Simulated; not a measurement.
# Ba6Si6Sc18, a composed functional: a self-consistent calculation at fixed positions

Program: an electronic-structure code (development build), plane waves with its own PAW datasets. The cell is a slab in vacuum. It was generated, and needn't be a real material.

## Input

Lengths are in Å, energies in eV and positions fractional. Keys for the starting density, mixing and convergence are left out.

```yaml
crystal:
  lattice:
    - [4.835518, 0.0, 0.0]
    - [0.165307, 4.89012, 0.0]
    - [0.0, 0.0, 44.31822604]
  atoms:
    - { symbol: Ba, position: [0.035742, 0.008506, 0.25055805] }
    - { symbol: Ba, position: [0.006043, 0.896365, 0.36140929] }
    - { symbol: Ba, position: [0.993243, 0.88231, 0.47911086] }
    - { symbol: Ba, position: [0.026125, 0.863198, 0.58538369] }
    - { symbol: Ba, position: [0.033867, 0.772194, 0.70220916] }
    - { symbol: Ba, position: [0.031379, 0.734163, 0.80820532] }
    - { symbol: Si, position: [0.50144, 0.523791, 0.19245656] }
    - { symbol: Si, position: [0.447143, 0.432152, 0.30438564] }
    - { symbol: Si, position: [0.525822, 0.425878, 0.41677679] }
    - { symbol: Si, position: [0.568529, 0.362043, 0.52838694] }
    - { symbol: Si, position: [0.516957, 0.307988, 0.64160136] }
    - { symbol: Si, position: [0.512545, 0.309874, 0.75264281] }
    - { symbol: Sc, position: [0.034551, 0.517641, 0.19179468] }
    - { symbol: Sc, position: [0.012917, 0.495534, 0.30934832] }
    - { symbol: Sc, position: [0.032489, 0.407787, 0.41903718] }
    - { symbol: Sc, position: [0.989697, 0.41572, 0.53844677] }
    - { symbol: Sc, position: [0.986719, 0.322266, 0.63946585] }
    - { symbol: Sc, position: [0.032839, 0.280792, 0.75549591] }
    - { symbol: Sc, position: [0.505429, 0.989692, 0.19914262] }
    - { symbol: Sc, position: [0.576296, 0.91937, 0.31046554] }
    - { symbol: Sc, position: [0.514034, 0.922531, 0.41687574] }
    - { symbol: Sc, position: [0.53107, 0.876203, 0.52773659] }
    - { symbol: Sc, position: [0.489741, 0.794469, 0.64608659] }
    - { symbol: Sc, position: [0.531481, 0.755299, 0.74763307] }
    - { symbol: Sc, position: [0.522646, 0.509123, 0.24806038] }
    - { symbol: Sc, position: [0.5189, 0.422619, 0.36199048] }
    - { symbol: Sc, position: [0.427481, 0.384155, 0.47625007] }
    - { symbol: Sc, position: [0.461146, 0.3399, 0.58237304] }
    - { symbol: Sc, position: [0.52497, 0.3035, 0.69989305] }
    - { symbol: Sc, position: [0.483219, 0.261562, 0.80797957] }
kpoints:
  mp_grid: { grid: [4, 4, 1], shift: [0.0, 0.5, 0.0] }
magnetization:
  spin_polarized: false
scf:
  occupations: { method: cold, width: 0.0243 }
  lower_state_search: "off"
hamiltonian:
  pseudopotentials: { kind: paw }
  xc: { exchange: r2scan, correlation: pbe }
efield:
  axis: 3
  dipole_correction: true
basis:
  ecutwfc: 500
```

## Result

- Free energy: -78131.6191 eV per cell, -2604.3873 eV per atom (its zero depends on the PAW datasets)
- Energy extrapolated to zero smearing: -78131.6179 eV per cell
- Valence electrons: 282
- k-points at the start of the run: 8
- Spin: not polarised

Electrons near each atom are the smooth valence density's integral over a sphere (radii in Å: Ba 1.40, Si 1.40, Sc 1.40). The spheres may overlap, only waves up to 11 Å⁻¹ are summed, and the values aren't ionic charges.

| Atom | Electrons |
|---|---|
| Ba 1 | 7.48 |
| Ba 2 | 7.54 |
| Ba 3 | 7.49 |
| Ba 4 | 7.52 |
| Ba 5 | 7.52 |
| Ba 6 | 7.45 |
| Si 7 | 3.93 |
| Si 8 | 3.99 |
| Si 9 | 3.97 |
| Si 10 | 4.17 |
| Si 11 | 3.95 |
| Si 12 | 4.15 |
| Sc 13 | 9.62 |
| Sc 14 | 9.86 |
| Sc 15 | 9.67 |
| Sc 16 | 9.90 |
| Sc 17 | 9.69 |
| Sc 18 | 9.74 |
| Sc 19 | 9.64 |
| Sc 20 | 9.64 |
| Sc 21 | 9.62 |
| Sc 22 | 9.72 |
| Sc 23 | 9.62 |
| Sc 24 | 9.81 |
| Sc 25 | 9.61 |
| Sc 26 | 9.64 |
| Sc 27 | 9.61 |
| Sc 28 | 9.64 |
| Sc 29 | 9.71 |
| Sc 30 | 9.50 |

Long-wave Fourier components of the smooth valence density, as its integral over the cell times exp(-iG·r), in electrons:

| h k l | d, Å | Re | Im |
|---|---|---|---|
| 0 0 1 | 44.318 | -115 | 0.21 |
| 0 0 2 | 22.159 | -59.5 | -1.77 |
| 0 0 3 | 14.773 | -1.27 | -0.67 |
| 0 0 4 | 11.080 | 30.5 | -0.52 |
| 0 0 5 | 8.864 | 23.9 | 10.1 |
| 0 0 6 | 7.386 | 0.84 | -7.77 |
| 0 0 7 | 6.331 | -17.7 | -4.72 |
| 0 0 8 | 5.540 | -19.3 | -6.11 |
| 0 0 9 | 4.924 | 5.47 | 27.7 |
| 0 1 0 | 4.890 | -25.9 | -9.62 |
| 0 1 1 | 4.861 | 22.1 | 8.72 |
| 0 1 -1 | 4.861 | -2.35 | 3.47 |
| 1 0 0 | 4.833 | -27.3 | -3.85 |
| 1 0 1 | 4.804 | 13.5 | 0.16 |

This state isn't known to be the ground state.
